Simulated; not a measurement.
# Sb2Te4Sn, r2SCAN: a self-consistent calculation at fixed positions

Program: an electronic-structure code (development build), plane waves with its own PAW datasets. The cell is disordered. It was generated, and needn't be a real material.

## Input

Lengths are in Å, energies in eV and positions fractional. Keys for the starting density, mixing and convergence are left out.

```yaml
crystal:
  lattice:
    - [6.374813, 0.377935, -1.513673]
    - [0.595949, 6.057769, 0.396444]
    - [0.342069, 1.486569, 6.461049]
  atoms:
    - { symbol: Sb, position: [0.102606, 0.220673, 0.578951] }
    - { symbol: Sb, position: [0.727429, 0.920441, 0.49257] }
    - { symbol: Te, position: [0.57547, 0.044926, 0.908039] }
    - { symbol: Te, position: [0.07007, 0.745686, 0.225348] }
    - { symbol: Sn, position: [0.574765, 0.499771, 0.3129] }
    - { symbol: Te, position: [0.371008, 0.639472, 0.743903] }
    - { symbol: Te, position: [0.953403, 0.324784, 0.029907] }
kpoints:
  mp_grid: { grid: [3, 3, 3], shift: [0.0, 0.0, 0.0] }
magnetization:
  spin_polarized: false
scf:
  occupations: { method: fermi_dirac, width: 0.063 }
  lower_state_search: "off"
hamiltonian:
  pseudopotentials: { kind: paw }
  xc: r2scan
basis:
  ecutwfc: 500
```

## Result

- Free energy: -47013.3594 eV per cell, -6716.1942 eV per atom (its zero depends on the PAW datasets)
- Energy extrapolated to zero smearing: -47013.3198 eV per cell
- Valence electrons: 108
- k-points at the start of the run: 14
- Spin: not polarised

Electrons near each atom are the smooth valence density's integral over a sphere (radii in Å: Sb 1.40, Te 1.40, Sn 1.40). The spheres may overlap, only waves up to 11 Å⁻¹ are summed, and the values aren't ionic charges.

| Atom | Electrons |
|---|---|
| Sb 1 | 12.79 |
| Sb 2 | 12.82 |
| Te 3 | 13.89 |
| Te 4 | 13.91 |
| Sn 5 | 11.93 |
| Te 6 | 13.90 |
| Te 7 | 13.89 |

Long-wave Fourier components of the smooth valence density, as the integral over the cell of the density times exp(-iG·r), in electrons:

| h k l | d, Å | Re | Im |
|---|---|---|---|
| 1 0 0 | 6.353 | 1.77 | 4.83 |
| 0 0 1 | 6.207 | -2.03 | -0.33 |
| 0 1 0 | 5.725 | -0.45 | 1.76 |
| 0 1 1 | 5.099 | 5.16 | 2.65 |
| 1 0 -1 | 5.003 | -8.21 | 15.7 |
| 1 1 0 | 4.736 | 3.67 | 0.97 |
| 1 0 1 | 4.032 | 10.5 | -13.1 |
| 1 -1 -1 | 3.978 | -3.74 | -1.32 |
| 1 1 1 | 3.975 | 4.00 | -8.61 |
| 1 -1 0 | 3.892 | -5.22 | 24.0 |
| 0 1 -1 | 3.664 | -10.0 | -15.8 |
| 1 1 -1 | 3.586 | -6.61 | 5.63 |
| 0 1 2 | 3.189 | 16.0 | -22.6 |
| 2 0 0 | 3.176 | 18.3 | -18.5 |

This state isn't known to be the ground state.
